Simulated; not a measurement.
# Ga2B2O6, PBE: a self-consistent calculation at fixed positions

Program: an electronic-structure code (development build), plane waves with its own PAW datasets. The cell is strained, with displaced atoms. It was generated, and needn't be a real material.

## Input

Lengths are in Å, energies in eV and positions fractional. Keys for the starting density, mixing and convergence are left out.

```yaml
crystal:
  lattice:
    - [2.295655, 3.760024, 0.113322]
    - [-2.331264, 3.780582, 0.247021]
    - [-0.126572, -2.298111, 4.622247]
  atoms:
    - { symbol: Ga, position: [0.005538, 0.007693, 0.994586] }
    - { symbol: Ga, position: [0.504369, 0.509543, 0.516793] }
    - { symbol: B, position: [0.255969, 0.241315, 0.756507] }
    - { symbol: B, position: [0.751272, 0.746808, 0.251361] }
    - { symbol: O, position: [0.542407, 0.957872, 0.73899] }
    - { symbol: O, position: [0.252345, 0.538384, 0.739951] }
    - { symbol: O, position: [0.954401, 0.237436, 0.750856] }
    - { symbol: O, position: [0.449695, 0.059337, 0.258334] }
    - { symbol: O, position: [0.747014, 0.441714, 0.249303] }
    - { symbol: O, position: [0.051174, 0.747421, 0.250105] }
kpoints:
  mp_grid: { grid: [5, 5, 4], shift: [0.5, 0.5, 0.5] }
magnetization:
  spin_polarized: false
scf:
  occupations: { method: gaussian, width: 0.0328 }
  lower_state_search: "off"
hamiltonian:
  pseudopotentials: { kind: paw }
  xc: pbe
basis:
  ecutwfc: 420
```

## Result

- Free energy: -11287.1845 eV per cell, -1128.7184 eV per atom (its zero depends on the PAW datasets)
- Energy extrapolated to zero smearing: -11287.1845 eV per cell
- Valence electrons: 68
- k-points at the start of the run: 50
- Spin: not polarised

Electrons near each atom are the smooth valence density's integral over a sphere (radii in Å: Ga 1.40, B 1.15, O 0.95). The spheres may overlap, only waves up to 11 Å⁻¹ are summed, and the values aren't ionic charges.

| Atom | Electrons |
|---|---|
| Ga 1 | 13.12 |
| Ga 2 | 13.13 |
| B 3 | 5.95 |
| B 4 | 5.46 |
| O 5 | 5.98 |
| O 6 | 6.01 |
| O 7 | 6.08 |
| O 8 | 5.90 |
| O 9 | 5.96 |
| O 10 | 6.01 |

Long-wave Fourier components of the smooth valence density, as its integral over the cell times exp(-iG·r), in electrons:

| h k l | d, Å | Re | Im |
|---|---|---|---|
| 0 0 1 | 4.721 | -0.84 | 1.43 |
| 0 1 0 | 3.901 | 0.36 | -1.01 |
| 1 0 0 | 3.784 | -0.29 | -0.51 |
| 1 1 -1 | 3.552 | 0.18 | -1.35 |
| 1 1 0 | 3.455 | 12.7 | -1.08 |
| 1 0 -1 | 3.435 | 12.8 | 0.42 |
| 0 1 -1 | 3.312 | 12.1 | -1.05 |
| 0 1 1 | 2.773 | 22.2 | -1.20 |
| 1 0 1 | 2.629 | 22.4 | -0.93 |
| 1 1 -2 | 2.466 | 19.8 | -0.57 |
| 1 1 1 | 2.370 | 0.72 | 0.58 |
| 0 0 2 | 2.360 | -8.53 | -1.63 |
| 1 -1 0 | 2.311 | 6.89 | 0.07 |
| 1 0 -2 | 2.298 | 0.36 | -2.12 |

This state isn't known to be the ground state.
